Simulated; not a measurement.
# Y3Ag3Mg3, PBE: a self-consistent calculation at fixed positions

Program: an electronic-structure code (development build), plane waves with its own PAW datasets. The cell matches entry 1509459 of the Crystallography Open Database, at 1.026 times its volume per atom.

## Input

Lengths are in Å, energies in eV and positions fractional. Keys for the starting density, mixing and convergence are left out.

```yaml
crystal:
  lattice:
    - [7.7264802, 0.0, 0.0]
    - [-3.8632401, 6.69132751, 0.0]
    - [0.0, 0.0, 4.17336837]
  atoms:
    - { symbol: "Y", position: [0.595, 0.0, 0.5] }
    - { symbol: "Y", position: [0.405, 0.405, 0.5] }
    - { symbol: "Y", position: [0.0, 0.595, 0.5] }
    - { symbol: Ag, position: [0.3333, 0.6667, 0.0] }
    - { symbol: Ag, position: [0.6667, 0.3333, 0.0] }
    - { symbol: Ag, position: [0.0, 0.0, 0.5] }
    - { symbol: Mg, position: [0.25, 0.0, 0.0] }
    - { symbol: Mg, position: [0.75, 0.75, 0.0] }
    - { symbol: Mg, position: [0.0, 0.25, 0.0] }
kpoints:
  mp_grid: { grid: [3, 3, 4], shift: [0.0, 0.0, 0.0] }
magnetization:
  spin_polarized: false
scf:
  occupations: { method: fermi_dirac }
hamiltonian:
  pseudopotentials: { kind: paw }
  xc: pbe
basis:
  ecutwfc: 420
```

## Result

- Free energy: -40091.9572 eV per cell, -4454.6619 eV per atom (its zero depends on the PAW datasets)
- Energy extrapolated to zero smearing: -40091.8474 eV per cell
- Valence electrons: 120
- k-points at the start of the run: 12
- Spin: not polarised

Electrons near each atom are the smooth valence density's integral over a sphere (radii in Å: Y 1.40, Ag 1.40, Mg 1.40). The spheres may overlap, only waves up to 11 Å⁻¹ are summed, and the values aren't ionic charges.

| Atom | Electrons |
|---|---|
| Y 1 | 8.75 |
| Y 2 | 8.75 |
| Y 3 | 8.75 |
| Ag 4 | 18.13 |
| Ag 5 | 18.13 |
| Ag 6 | 18.16 |
| Mg 7 | 8.97 |
| Mg 8 | 8.97 |
| Mg 9 | 8.97 |

Long-wave Fourier components of the smooth valence density, as its integral over the cell times exp(-iG·r), in electrons:

| h k l | d, Å | Re | Im |
|---|---|---|---|
| 1 -1 0 | 6.691 | 3.12 | 0.00 |
| 0 1 0 | 6.691 | 3.14 | 0.00 |
| 1 0 0 | 6.691 | 3.14 | 0.00 |
| 0 0 1 | 4.173 | 18.3 | 0.00 |
| 1 -2 0 | 3.863 | 27.6 | -2.11 |
| 2 -1 0 | 3.863 | 27.6 | 2.11 |
| 1 1 0 | 3.863 | 27.6 | -2.11 |
| 1 -1 1 | 3.541 | -16.5 | 0.00 |
| 1 -1 -1 | 3.541 | -16.5 | 0.00 |
| 0 1 1 | 3.541 | -16.5 | 0.00 |
| 0 1 -1 | 3.541 | -16.5 | 0.00 |
| 1 0 1 | 3.541 | -16.5 | 0.00 |
| 1 0 -1 | 3.541 | -16.5 | 0.00 |
| 2 -2 0 | 3.346 | 2.65 | 0.00 |

This state isn't known to be the ground state.
